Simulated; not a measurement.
# BaNiY2O5, r2SCAN: a self-consistent calculation at fixed positions

Program: an electronic-structure code (development build), plane waves with its own PAW datasets. The cell matches entry 2002505 of the Crystallography Open Database, at 1.019 times its volume per atom.

## Input

Lengths are in Å, energies in eV and positions fractional. Keys for the starting density, mixing and convergence are left out.

```yaml
crystal:
  lattice:
    - [0.0, 5.799536, 0.0]
    - [3.784647, 0.0, 0.0]
    - [1.892323, 2.899768, -5.693926]
  atoms:
    - { symbol: Ba, position: [0.0, 0.0, 0.0] }
    - { symbol: Ni, position: [0.5, 0.5, 0.0], spin: 2.0 }
    - { symbol: "Y", position: [0.7025, 0.2025, 0.595] }
    - { symbol: "Y", position: [0.2975, 0.7975, 0.405] }
    - { symbol: O, position: [0.111, 0.3512, 0.2976] }
    - { symbol: O, position: [0.5914, 0.3512, 0.2976] }
    - { symbol: O, position: [0.889, 0.6488, 0.7024] }
    - { symbol: O, position: [0.4086, 0.6488, 0.7024] }
    - { symbol: O, position: [0.5, 0.0, 0.0] }
kpoints:
  mp_grid: { grid: [4, 5, 3], shift: [0.5, 0.0, 0.0] }
magnetization:
  spin_polarized: true
scf:
  occupations: { method: fermi_dirac, width: 0.0122 }
hamiltonian:
  pseudopotentials: { kind: paw }
  xc: r2scan
basis:
  ecutwfc: 500
```

## Result

- Free energy: -22386.5537 eV per cell, -2487.3949 eV per atom (its zero depends on the PAW datasets)
- Energy extrapolated to zero smearing: -22386.5537 eV per cell
- Valence electrons: 80
- k-points at the start of the run: 30
- Spin: collinear
- Total spin moment of the cell: about 2.0 μB

Electrons near each atom are the smooth valence density's integral over a sphere (radii in Å: Ba 1.40, Ni 1.38, Y 1.40, O 0.95). The spheres may overlap, only waves up to 11 Å⁻¹ are summed, and the values aren't ionic charges. The spin moments are the program's own, from other spheres that don't overlap.

| Atom | Electrons | Spin moment, μB |
|---|---|---|
| Ba 1 | 7.34 | 0.00 |
| Ni 2 | 17.91 | 1.59 |
| Y 3 | 8.96 | 0.01 |
| Y 4 | 8.96 | 0.01 |
| O 5 | 5.70 | 0.07 |
| O 6 | 5.70 | 0.07 |
| O 7 | 5.70 | 0.07 |
| O 8 | 5.70 | 0.07 |
| O 9 | 5.84 | 0.07 |

Long-wave Fourier components of the smooth valence density, as its integral over the cell times exp(-iG·r), in electrons:

| h k l | d, Å | Re | Im |
|---|---|---|---|
| 0 0 1 | 5.694 | 8.33 | 0.00 |
| 1 0 0 | 5.168 | -20.6 | 0.00 |
| 1 0 1 | 5.168 | -20.6 | 0.00 |
| 0 1 0 | 3.591 | -13.2 | 0.00 |
| 0 1 1 | 3.591 | -13.2 | 0.00 |
| 1 0 2 | 3.176 | -4.88 | 0.00 |
| 1 0 -1 | 3.176 | -4.88 | 0.00 |
| 1 -1 0 | 3.170 | 2.66 | 0.00 |
| 1 1 1 | 3.170 | 2.66 | 0.00 |
| 2 0 1 | 2.900 | 13.2 | 0.00 |
| 0 0 2 | 2.847 | 9.71 | 0.00 |
| 1 -1 1 | 2.769 | 19.2 | 0.00 |
| 1 1 0 | 2.769 | 19.2 | 0.00 |
| 1 1 2 | 2.769 | 19.2 | 0.00 |

This state isn't known to be the ground state.
